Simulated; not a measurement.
# Cs2, PBE: a self-consistent calculation at fixed positions

Program: an electronic-structure code (development build), plane waves with its own PAW datasets. The system is an isolated atom, molecule or cluster in a periodic box.

## Input

Lengths are in Å, energies in eV and positions fractional. Keys for the starting density, mixing and convergence are left out.

```yaml
crystal:
  lattice:
    - [6.763842, 0.0, 0.0]
    - [0.0, 12.634753, 0.0]
    - [0.0, 0.0, 12.041579]
  atoms:
    - { symbol: Cs, position: [0.725751, 0.759512, 0.12857] }
    - { symbol: Cs, position: [0.784261, 0.524647, 0.447704] }
kpoints:
  mp_grid: { grid: [1, 1, 1], shift: [0.0, 0.0, 0.0] }
magnetization:
  spin_polarized: false
scf:
  occupations: { method: fermi_dirac }
  lower_state_search: "off"
hamiltonian:
  pseudopotentials: { kind: paw }
  xc: pbe
basis:
  ecutwfc: 420
```

## Result

- Free energy: -11341.3100 eV per cell, -5670.6550 eV per atom (its zero depends on the PAW datasets)
- Energy extrapolated to zero smearing: -11341.2954 eV per cell
- Valence electrons: 18
- k-points at the start of the run: 1
- Spin: not polarised

Electrons near each atom are the smooth valence density's integral over a sphere (radii in Å: Cs 1.40). The spheres may overlap, only waves up to 11 Å⁻¹ are summed, and the values aren't ionic charges.

| Atom | Electrons |
|---|---|
| Cs 1 | 6.65 |
| Cs 2 | 6.65 |

Long-wave Fourier components of the smooth valence density, as its integral over the cell times exp(-iG·r), in electrons:

| h k l | d, Å | Re | Im |
|---|---|---|---|
| 0 1 0 | 12.635 | -7.74 | 9.61 |
| 0 0 1 | 12.042 | -2.12 | -8.67 |
| 0 1 1 | 8.717 | 13.2 | 6.21 |
| 0 1 -1 | 8.717 | 1.38 | 1.81 |
| 1 0 0 | 6.764 | 0.41 | 13.2 |
| 0 2 0 | 6.317 | -0.30 | -1.36 |
| 0 0 2 | 6.021 | 4.69 | -2.44 |
| 1 1 0 | 5.963 | -8.59 | -6.48 |
| 1 -1 0 | 5.963 | 5.81 | -4.99 |
| 1 0 1 | 5.897 | 4.55 | -1.26 |
| 1 0 -1 | 5.897 | -8.40 | -1.77 |
| 0 2 1 | 5.594 | -9.98 | 4.88 |
| 0 2 -1 | 5.594 | -9.61 | -0.24 |
| 0 1 2 | 5.435 | 0.73 | -3.63 |

This state isn't known to be the ground state.
